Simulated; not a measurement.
# O6Ir2Ca2, r2SCAN: a self-consistent calculation at fixed positions

Program: an electronic-structure code (development build), plane waves with its own PAW datasets. The cell is a slab in vacuum. It was generated, and needn't be a real material.

## Input

Lengths are in Å, energies in eV and positions fractional. Keys for the starting density, mixing and convergence are left out.

```yaml
crystal:
  lattice:
    - [5.171093, 0.0, 0.0]
    - [0.954329, 7.840943, 0.0]
    - [0.0, 0.0, 19.37807998]
  atoms:
    - { symbol: O, position: [0.774834, 0.002219, 0.46934632] }
    - { symbol: O, position: [0.352109, 0.524742, 0.51975023] }
    - { symbol: O, position: [0.384357, 0.180965, 0.56136005] }
    - { symbol: O, position: [0.820544, 0.673072, 0.52992229] }
    - { symbol: O, position: [0.234324, 0.896139, 0.54810396] }
    - { symbol: O, position: [0.919722, 0.329773, 0.48487978] }
    - { symbol: Ir, position: [0.091615, 0.100077, 0.5180426] }
    - { symbol: Ir, position: [0.026415, 0.50182, 0.43863995] }
    - { symbol: Ca, position: [0.507749, 0.76686, 0.45619086] }
    - { symbol: Ca, position: [0.528618, 0.249838, 0.45846506] }
kpoints:
  mp_grid: { grid: [4, 3, 1], shift: [0.5, 0.5, 0.0] }
magnetization:
  spin_polarized: false
scf:
  occupations: { method: fermi_dirac }
  lower_state_search: "off"
hamiltonian:
  pseudopotentials: { kind: paw }
  xc: r2scan
efield:
  axis: 3
  dipole_correction: true
  amplitude: -0.118
basis:
  ecutwfc: 500
```

## Result

- Free energy: -30939.0381 eV per cell, -3093.9038 eV per atom (its zero depends on the PAW datasets)
- Energy extrapolated to zero smearing: -30938.8325 eV per cell
- Valence electrons: 90
- k-points at the start of the run: 6
- Spin: not polarised

Electrons near each atom are the smooth valence density's integral over a sphere (radii in Å: O 0.95, Ir 1.40, Ca 1.40). The spheres may overlap, only waves up to 11 Å⁻¹ are summed, and the values aren't ionic charges.

| Atom | Electrons |
|---|---|
| O 1 | 5.56 |
| O 2 | 5.34 |
| O 3 | 5.54 |
| O 4 | 5.31 |
| O 5 | 5.60 |
| O 6 | 5.80 |
| Ir 7 | 16.37 |
| Ir 8 | 16.01 |
| Ca 9 | 8.48 |
| Ca 10 | 8.67 |

Long-wave Fourier components of the smooth valence density, as its integral over the cell times exp(-iG·r), in electrons:

| h k l | d, Å | Re | Im |
|---|---|---|---|
| 0 0 1 | 19.378 | -85.8 | -5.12 |
| 0 0 2 | 9.689 | 74.3 | 8.89 |
| 0 1 0 | 7.841 | -0.60 | -9.72 |
| 0 1 1 | 7.269 | 0.39 | 16.5 |
| 0 1 -1 | 7.269 | -0.58 | 2.31 |
| 0 0 3 | 6.459 | -57.8 | -10.6 |
| 0 1 2 | 6.095 | 1.17 | -21.2 |
| 0 1 -2 | 6.095 | 2.60 | 3.98 |
| 1 0 0 | 5.133 | 11.1 | -8.34 |
| 0 1 3 | 4.986 | -3.53 | 22.7 |
| 0 1 -3 | 4.986 | -4.57 | -7.92 |
| 1 0 1 | 4.962 | -6.18 | 5.82 |
| 1 0 -1 | 4.962 | -14.9 | 9.66 |
| 0 0 4 | 4.845 | 39.5 | 10.2 |

This state isn't known to be the ground state.
